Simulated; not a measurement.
# Hg2Si2La, r2SCAN: a self-consistent calculation at fixed positions

Program: an electronic-structure code (development build), plane waves with its own PAW datasets. The cell is a known structure type with other elements put in, then strained and with its atoms displaced. It was generated, and needn't be a real material.

## Input

Lengths are in Å, energies in eV and positions fractional. Keys for the starting density, mixing and convergence are left out.

```yaml
crystal:
  lattice:
    - [0.016264, 4.408591, 0.002917]
    - [4.41674, 0.016264, 0.000802]
    - [2.215509, 2.208815, -5.472918]
  atoms:
    - { symbol: Hg, position: [0.749386, 0.265711, 0.485063] }
    - { symbol: Hg, position: [0.263236, 0.755434, 0.509286] }
    - { symbol: Si, position: [0.372883, 0.350668, 0.259545] }
    - { symbol: Si, position: [0.621001, 0.651629, 0.743078] }
    - { symbol: La, position: [0.95686, 0.988931, 0.035369] }
kpoints:
  mp_grid: { grid: [5, 5, 4], shift: [0.5, 0.5, 0.5] }
magnetization:
  spin_polarized: false
scf:
  occupations: { method: fermi_dirac }
  lower_state_search: "off"
hamiltonian:
  pseudopotentials: { kind: paw }
  xc: r2scan
basis:
  ecutwfc: 500
```

## Result

- Free energy: -35198.5091 eV per cell, -7039.7018 eV per atom (its zero depends on the PAW datasets)
- Energy extrapolated to zero smearing: -35198.4752 eV per cell
- Valence electrons: 59
- k-points at the start of the run: 50
- Spin: not polarised

Electrons near each atom are the smooth valence density's integral over a sphere (radii in Å: Hg 1.40, Si 1.40, La 1.40). The spheres may overlap, only waves up to 11 Å⁻¹ are summed, and the values aren't ionic charges.

| Atom | Electrons |
|---|---|
| Hg 1 | 18.92 |
| Hg 2 | 18.93 |
| Si 3 | 3.47 |
| Si 4 | 3.39 |
| La 5 | 8.16 |

Long-wave Fourier components of the smooth valence density, as its integral over the cell times exp(-iG·r), in electrons:

| h k l | d, Å | Re | Im |
|---|---|---|---|
| 0 0 1 | 5.475 | -26.9 | -2.33 |
| 0 1 0 | 4.096 | 2.63 | 0.51 |
| 0 1 1 | 4.096 | 1.41 | -0.82 |
| 1 0 0 | 4.091 | 1.55 | 1.65 |
| 1 0 1 | 4.088 | 6.92 | 0.19 |
| 1 1 1 | 3.132 | -19.2 | 2.80 |
| 1 -1 0 | 3.109 | -19.3 | 0.21 |
| 0 1 -1 | 2.814 | 7.37 | 0.80 |
| 1 0 -1 | 2.813 | 3.55 | 1.74 |
| 0 1 2 | 2.813 | 7.20 | -1.41 |
| 1 0 2 | 2.810 | 0.18 | -0.59 |
| 0 0 2 | 2.737 | 24.0 | -0.61 |
| 1 1 0 | 2.720 | 25.6 | -1.33 |
| 1 1 2 | 2.717 | 25.8 | -1.95 |

This state isn't known to be the ground state.
